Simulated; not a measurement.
# NiFe, PBE: a self-consistent calculation at fixed positions

Program: an electronic-structure code (development build), plane waves with its own PAW datasets. The system is an isolated atom, molecule or cluster in a periodic box.

## Input

Lengths are in Å, energies in eV and positions fractional. Keys for the starting density, mixing and convergence are left out.

```yaml
crystal:
  lattice:
    - [10.914018, 0.0, 0.0]
    - [0.0, 10.486912, 0.0]
    - [0.0, 0.0, 7.811824]
  atoms:
    - { symbol: Ni, position: [0.199573, 0.070899, 0.224042] }
    - { symbol: Fe, position: [0.378949, 0.985149, 0.173125] }
kpoints:
  mp_grid: { grid: [1, 1, 1], shift: [0.0, 0.0, 0.0] }
magnetization:
  spin_polarized: false
scf:
  occupations: { method: fermi_dirac }
  lower_state_search: "off"
hamiltonian:
  pseudopotentials: { kind: paw }
  xc: pbe
basis:
  ecutwfc: 420
```

## Result

- Free energy: -10311.2364 eV per cell, -5155.6182 eV per atom (its zero depends on the PAW datasets)
- Energy extrapolated to zero smearing: -10310.8989 eV per cell
- Valence electrons: 34
- k-points at the start of the run: 1
- Spin: not polarised

Electrons near each atom are the smooth valence density's integral over a sphere (radii in Å: Ni 1.38, Fe 1.40). The spheres may overlap, only waves up to 11 Å⁻¹ are summed, and the values aren't ionic charges.

| Atom | Electrons |
|---|---|
| Ni 1 | 17.13 |
| Fe 2 | 15.08 |

Long-wave Fourier components of the smooth valence density, as its integral over the cell times exp(-iG·r), in electrons:

| h k l | d, Å | Re | Im |
|---|---|---|---|
| 1 0 0 | 10.914 | -5.76 | -27.5 |
| 0 1 0 | 10.487 | 31.2 | -6.12 |
| 0 0 1 | 7.812 | 9.74 | -30.2 |
| 1 1 0 | 7.562 | -12.0 | -28.2 |
| 1 -1 0 | 7.562 | 0.04 | -21.9 |
| 1 0 1 | 6.352 | -28.7 | -3.04 |
| 1 0 -1 | 6.352 | 20.7 | -11.6 |
| 0 1 1 | 6.265 | 3.28 | -28.3 |
| 0 1 -1 | 6.265 | 15.0 | 27.1 |
| 2 0 0 | 5.457 | -12.8 | 4.68 |
| 1 1 1 | 5.433 | -30.0 | 2.71 |
| 1 1 -1 | 5.433 | 20.8 | -17.9 |
| 1 -1 1 | 5.433 | -22.9 | -7.29 |
| 1 -1 -1 | 5.433 | 16.4 | -4.84 |

This state isn't known to be the ground state.
